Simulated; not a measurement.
# Re2O12Sr4Co2, PBE +U: a self-consistent calculation at fixed positions

Program: an electronic-structure code (development build), plane waves with its own PAW datasets. The cell is a known structure type with other elements put in, at an estimated volume. It was generated, and needn't be a real material.

## Input

Lengths are in Å, energies in eV and positions fractional. Keys for the starting density, mixing and convergence are left out.

```yaml
crystal:
  lattice:
    - [5.46154263, 5.46154263, 0.0]
    - [-5.46154263, 5.46154263, 0.0]
    - [2.73077181, 2.73077181, -3.9187315]
  atoms:
    - { symbol: Re, position: [0.0, 0.5, 0.0], spin: 2.0 }
    - { symbol: Re, position: [0.5, 0.0, 0.0], spin: 2.0 }
    - { symbol: O, position: [0.257, 0.0, 0.486] }
    - { symbol: O, position: [0.757, 0.5, 0.486] }
    - { symbol: O, position: [0.243, 0.5, 0.514] }
    - { symbol: O, position: [0.743, 0.0, 0.514] }
    - { symbol: O, position: [0.2586, 0.9652, 0.0] }
    - { symbol: O, position: [0.7586, 0.4652, 0.0] }
    - { symbol: O, position: [0.0348, 0.2586, 0.0] }
    - { symbol: O, position: [0.5348, 0.7586, 0.0] }
    - { symbol: O, position: [0.2414, 0.5348, 0.0] }
    - { symbol: O, position: [0.7414, 0.0348, 0.0] }
    - { symbol: O, position: [0.4652, 0.2414, 0.0] }
    - { symbol: O, position: [0.9652, 0.7414, 0.0] }
    - { symbol: Sr, position: [0.0, 0.75, 0.5] }
    - { symbol: Sr, position: [0.5, 0.25, 0.5] }
    - { symbol: Sr, position: [0.0, 0.25, 0.5] }
    - { symbol: Sr, position: [0.5, 0.75, 0.5] }
    - { symbol: Co, position: [0.0, 0.0, 0.0], spin: 3.0 }
    - { symbol: Co, position: [0.5, 0.5, 0.0], spin: 3.0 }
kpoints:
  mp_grid: { grid: [3, 3, 5], shift: [0.0, 0.0, 0.0] }
magnetization:
  spin_polarized: true
scf:
  occupations: { method: fermi_dirac }
hamiltonian:
  pseudopotentials: { kind: paw }
  xc: pbe
  hubbard:
    projectors: all-electron-ortho-atomic
    sites: [{ species: Co, l: d, u_eff: 2.71 }]
basis:
  ecutwfc: 420
```

## Result

- Free energy: -52983.5968 eV per cell, -2649.1798 eV per atom (its zero depends on the PAW datasets)
- Energy extrapolated to zero smearing: -52983.4911 eV per cell
- Valence electrons: 176
- k-points at the start of the run: 23
- Spin: collinear
- Total spin moment of the cell: about 4.2 μB

Electrons near each atom are the smooth valence density's integral over a sphere (radii in Å: Re 1.40, O 0.95, Sr 1.40, Co 1.39). The spheres may overlap, only waves up to 11 Å⁻¹ are summed, and the values aren't ionic charges. The spin moments are the program's own, from other spheres that don't overlap.

| Atom | Electrons | Spin moment, μB |
|---|---|---|
| Re 1 | 15.05 | -0.29 |
| Re 2 | 15.05 | -0.29 |
| O 3 | 5.78 | 0.02 |
| O 4 | 5.78 | 0.02 |
| O 5 | 5.78 | 0.02 |
| O 6 | 5.78 | 0.02 |
| O 7 | 5.79 | 0.02 |
| O 8 | 5.79 | 0.02 |
| O 9 | 5.79 | 0.02 |
| O 10 | 5.79 | 0.02 |
| O 11 | 5.79 | 0.02 |
| O 12 | 5.79 | 0.02 |
| O 13 | 5.79 | 0.02 |
| O 14 | 5.79 | 0.02 |
| Sr 15 | 8.08 | -0.01 |
| Sr 16 | 8.08 | -0.01 |
| Sr 17 | 8.08 | -0.01 |
| Sr 18 | 8.08 | -0.01 |
| Co 19 | 16.99 | 2.43 |
| Co 20 | 16.99 | 2.43 |

Long-wave Fourier components of the smooth valence density, as its integral over the cell times exp(-iG·r), in electrons:

| h k l | d, Å | Re | Im |
|---|---|---|---|
| 1 1 1 | 4.481 | 3.97 | 0.00 |
| 1 -1 1 | 4.481 | 4.01 | 0.00 |
| 1 1 0 | 4.481 | 3.97 | 0.00 |
| 1 -1 0 | 4.481 | 3.98 | 0.00 |
| 0 0 1 | 3.919 | 44.2 | 0.00 |
| 2 0 1 | 3.862 | 42.1 | 0.00 |
| 0 2 0 | 3.862 | 42.1 | 0.00 |
| 2 0 2 | 2.751 | 36.6 | 0.00 |
| 0 2 1 | 2.751 | 36.5 | 0.00 |
| 0 2 -1 | 2.751 | 36.6 | 0.00 |
| 2 0 0 | 2.751 | 36.5 | 0.00 |
| 2 2 1 | 2.731 | 41.1 | 0.00 |
| 2 -2 1 | 2.731 | 41.2 | 0.00 |
| 1 1 2 | 2.357 | 10.2 | 0.00 |

This state isn't known to be the ground state.
